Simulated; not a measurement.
# Hf2W4, PBE: a self-consistent calculation at fixed positions

Program: an electronic-structure code (development build), plane waves with its own PAW datasets. The cell is a slab in vacuum. It was generated, and needn't be a real material.

## Input

Lengths are in Å, energies in eV and positions fractional. Keys for the starting density, mixing and convergence are left out.

```yaml
crystal:
  lattice:
    - [5.437976, 0.0, 0.0]
    - [2.64539, 4.764953, 0.0]
    - [0.0, 0.0, 13.630944]
  atoms:
    - { symbol: Hf, position: [0.028284, 0.064971, 0.058545] }
    - { symbol: Hf, position: [0.39695, 0.392047, 0.144753] }
    - { symbol: W, position: [0.898343, 0.864747, 0.268273] }
    - { symbol: W, position: [0.41321, 0.840574, 0.265053] }
    - { symbol: W, position: [0.714329, 0.699432, 0.112235] }
    - { symbol: W, position: [0.910871, 0.353346, 0.275382] }
kpoints:
  mp_grid: { grid: [4, 4, 1], shift: [0.5, 0.5, 0.0] }
magnetization:
  spin_polarized: false
scf:
  occupations: { method: fermi_dirac }
  lower_state_search: "off"
hamiltonian:
  pseudopotentials: { kind: paw }
  xc: pbe
basis:
  ecutwfc: 420
```

## Result

- Free energy: -72971.8631 eV per cell, -12161.9772 eV per atom (its zero depends on the PAW datasets)
- Energy extrapolated to zero smearing: -72971.6916 eV per cell
- Valence electrons: 108
- k-points at the start of the run: 8
- Spin: not polarised

Electrons near each atom are the smooth valence density's integral over a sphere (radii in Å: Hf 1.40, W 1.40). The spheres may overlap, only waves up to 11 Å⁻¹ are summed, and the values aren't ionic charges.

| Atom | Electrons |
|---|---|
| Hf 1 | 23.68 |
| Hf 2 | 23.75 |
| W 3 | 12.39 |
| W 4 | 12.46 |
| W 5 | 12.35 |
| W 6 | 12.32 |

Long-wave Fourier components of the smooth valence density, as its integral over the cell times exp(-iG·r), in electrons:

| h k l | d, Å | Re | Im |
|---|---|---|---|
| 0 0 1 | 13.631 | 44.5 | -78.1 |
| 0 0 2 | 6.816 | -21.8 | -42.2 |
| 0 1 0 | 4.765 | 5.79 | -3.55 |
| 1 0 0 | 4.754 | 9.82 | -0.03 |
| 1 1 0 | 4.692 | 13.7 | -6.83 |
| 0 0 3 | 4.544 | -4.65 | -7.60 |
| 0 1 1 | 4.498 | 6.12 | -7.01 |
| 0 1 -1 | 4.498 | 4.12 | -10.9 |
| 1 0 1 | 4.489 | 6.95 | -5.47 |
| 1 0 -1 | 4.489 | 4.51 | -3.96 |
| 1 1 1 | 4.436 | 11.3 | -5.40 |
| 1 1 -1 | 4.436 | 14.4 | 3.60 |
| 0 1 2 | 3.905 | 1.76 | -2.86 |
| 0 1 -2 | 3.905 | 20.7 | -14.9 |

This state isn't known to be the ground state.
